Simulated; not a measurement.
# Ho2Nb2N8, a composed functional: a self-consistent calculation at fixed positions

Program: an electronic-structure code (development build), plane waves with its own PAW datasets. The cell is a known structure type with other elements put in, then strained and with its atoms displaced. It was generated, and needn't be a real material.

## Input

Lengths are in Å, energies in eV and positions fractional. Keys for the starting density, mixing and convergence are left out.

```yaml
crystal:
  lattice:
    - [4.9637, -0.157128, 0.180574]
    - [-0.167603, 5.418652, -0.068523]
    - [-0.393863, -0.047816, 5.154941]
  atoms:
    - { symbol: Ho, position: [0.501631, 0.725214, 0.25722] }
    - { symbol: Ho, position: [0.491554, 0.258642, 0.755126] }
    - { symbol: Nb, position: [0.99747, 0.19276, 0.24496] }
    - { symbol: Nb, position: [0.000704, 0.797917, 0.759506] }
    - { symbol: "N", position: [0.243669, 0.408767, 0.399706] }
    - { symbol: "N", position: [0.752429, 0.411272, 0.087198] }
    - { symbol: "N", position: [0.751135, 0.589482, 0.612566] }
    - { symbol: "N", position: [0.256307, 0.587305, 0.897897] }
    - { symbol: "N", position: [0.231253, 0.061506, 0.011739] }
    - { symbol: "N", position: [0.766025, 0.058936, 0.502748] }
    - { symbol: "N", position: [0.766522, 0.947525, 0.984451] }
    - { symbol: "N", position: [0.225719, 0.943876, 0.514666] }
kpoints:
  mp_grid: { grid: [4, 4, 4], shift: [0.0, 0.0, 0.0] }
magnetization:
  spin_polarized: false
scf:
  occupations: { method: methfessel_paxton, width: 0.0111 }
  lower_state_search: "off"
hamiltonian:
  pseudopotentials: { kind: paw }
  xc: { exchange: pbe, correlation: pbe }
basis:
  ecutwfc: 420
```

## Result

- Free energy: -34806.9110 eV per cell, -2900.5759 eV per atom (its zero depends on the PAW datasets)
- Energy extrapolated to zero smearing: -34806.9109 eV per cell
- Valence electrons: 108
- k-points at the start of the run: 36
- Spin: not polarised

Electrons near each atom are the smooth valence density's integral over a sphere (radii in Å: Ho 1.40, Nb 1.40, N 1.02). The spheres may overlap, only waves up to 11 Å⁻¹ are summed, and the values aren't ionic charges.

| Atom | Electrons |
|---|---|
| Ho 1 | 19.23 |
| Ho 2 | 19.35 |
| Nb 3 | 12.84 |
| Nb 4 | 13.00 |
| N 5 | 4.92 |
| N 6 | 4.78 |
| N 7 | 4.95 |
| N 8 | 4.79 |
| N 9 | 4.96 |
| N 10 | 4.85 |
| N 11 | 4.92 |
| N 12 | 4.90 |

Long-wave Fourier components of the smooth valence density, as its integral over the cell times exp(-iG·r), in electrons:

| h k l | d, Å | Re | Im |
|---|---|---|---|
| 0 1 0 | 5.410 | 4.47 | -0.39 |
| 0 0 1 | 5.165 | 1.04 | 1.22 |
| 1 0 0 | 4.955 | -12.9 | -0.59 |
| 0 1 -1 | 3.777 | -9.71 | -2.23 |
| 1 -1 0 | 3.776 | 11.2 | -0.03 |
| 0 1 1 | 3.695 | 9.68 | 0.00 |
| 1 0 -1 | 3.651 | 0.30 | 0.43 |
| 1 1 0 | 3.543 | 8.96 | 0.26 |
| 1 0 1 | 3.505 | 0.81 | 0.20 |
| 1 -1 -1 | 3.071 | -41.3 | -0.27 |
| 1 -1 1 | 3.026 | 39.2 | -2.35 |
| 1 1 -1 | 2.983 | 40.8 | 2.93 |
| 1 1 1 | 2.864 | -36.9 | -1.10 |
| 0 2 0 | 2.705 | -19.1 | -3.33 |

This state isn't known to be the ground state.
